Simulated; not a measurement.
# Te4O8, r2SCAN: a self-consistent calculation at fixed positions

Program: an electronic-structure code (development build), plane waves with its own PAW datasets. The cell matches entry 8104228 of the Crystallography Open Database, at 1.000 times its volume per atom.

## Input

Lengths are in Å, energies in eV and positions fractional. Keys for the starting density, mixing and convergence are left out.

```yaml
crystal:
  lattice:
    - [4.79559765, 0.0, 0.0]
    - [0.0, 4.79559765, 0.0]
    - [0.0, 0.0, 7.62536023]
  atoms:
    - { symbol: Te, position: [0.02, 0.02, 0.0] }
    - { symbol: Te, position: [0.48, 0.52, 0.25] }
    - { symbol: Te, position: [0.98, 0.98, 0.5] }
    - { symbol: Te, position: [0.52, 0.48, 0.75] }
    - { symbol: O, position: [0.142, 0.268, 0.182] }
    - { symbol: O, position: [0.232, 0.642, 0.432] }
    - { symbol: O, position: [0.858, 0.732, 0.682] }
    - { symbol: O, position: [0.768, 0.358, 0.932] }
    - { symbol: O, position: [0.642, 0.232, 0.568] }
    - { symbol: O, position: [0.732, 0.858, 0.318] }
    - { symbol: O, position: [0.358, 0.768, 0.068] }
    - { symbol: O, position: [0.268, 0.142, 0.818] }
kpoints:
  mp_grid: { grid: [4, 4, 3], shift: [0.0, 0.0, 0.0] }
magnetization:
  spin_polarized: false
scf:
  occupations: { method: gaussian, width: 0.034 }
  lower_state_search: "off"
hamiltonian:
  pseudopotentials: { kind: paw }
  xc: r2scan
basis:
  ecutwfc: 500
```

## Result

- Free energy: -32519.6053 eV per cell, -2709.9671 eV per atom (its zero depends on the PAW datasets)
- Energy extrapolated to zero smearing: -32519.6053 eV per cell
- Valence electrons: 112
- k-points at the start of the run: 12
- Spin: not polarised

Electrons near each atom are the smooth valence density's integral over a sphere (radii in Å: Te 1.40, O 0.95). The spheres may overlap, only waves up to 11 Å⁻¹ are summed, and the values aren't ionic charges.

| Atom | Electrons |
|---|---|
| Te 1 | 14.37 |
| Te 2 | 14.37 |
| Te 3 | 14.37 |
| Te 4 | 14.37 |
| O 5 | 5.77 |
| O 6 | 5.77 |
| O 7 | 5.77 |
| O 8 | 5.77 |
| O 9 | 5.77 |
| O 10 | 5.77 |
| O 11 | 5.77 |
| O 12 | 5.77 |

Long-wave Fourier components of the smooth valence density, as its integral over the cell times exp(-iG·r), in electrons:

| h k l | d, Å | Re | Im |
|---|---|---|---|
| 0 1 1 | 4.059 | 8.28 | -8.28 |
| 0 1 -1 | 4.059 | -8.28 | -8.28 |
| 1 0 1 | 4.059 | -8.28 | -8.28 |
| 1 0 -1 | 4.059 | 8.28 | -8.28 |
| 1 1 0 | 3.391 | 36.7 | 0.00 |
| 1 -1 0 | 3.391 | 36.7 | 0.00 |
| 1 1 1 | 3.098 | 0.00 | -20.3 |
| 1 1 -1 | 3.098 | 0.00 | -20.3 |
| 1 -1 1 | 3.098 | 20.3 | 0.00 |
| 1 -1 -1 | 3.098 | -20.3 | 0.00 |
| 0 1 2 | 2.984 | 30.2 | 0.00 |
| 0 1 -2 | 2.984 | 30.2 | 0.00 |
| 1 0 2 | 2.984 | 30.2 | 0.00 |
| 1 0 -2 | 2.984 | 30.2 | 0.00 |

This state isn't known to be the ground state.
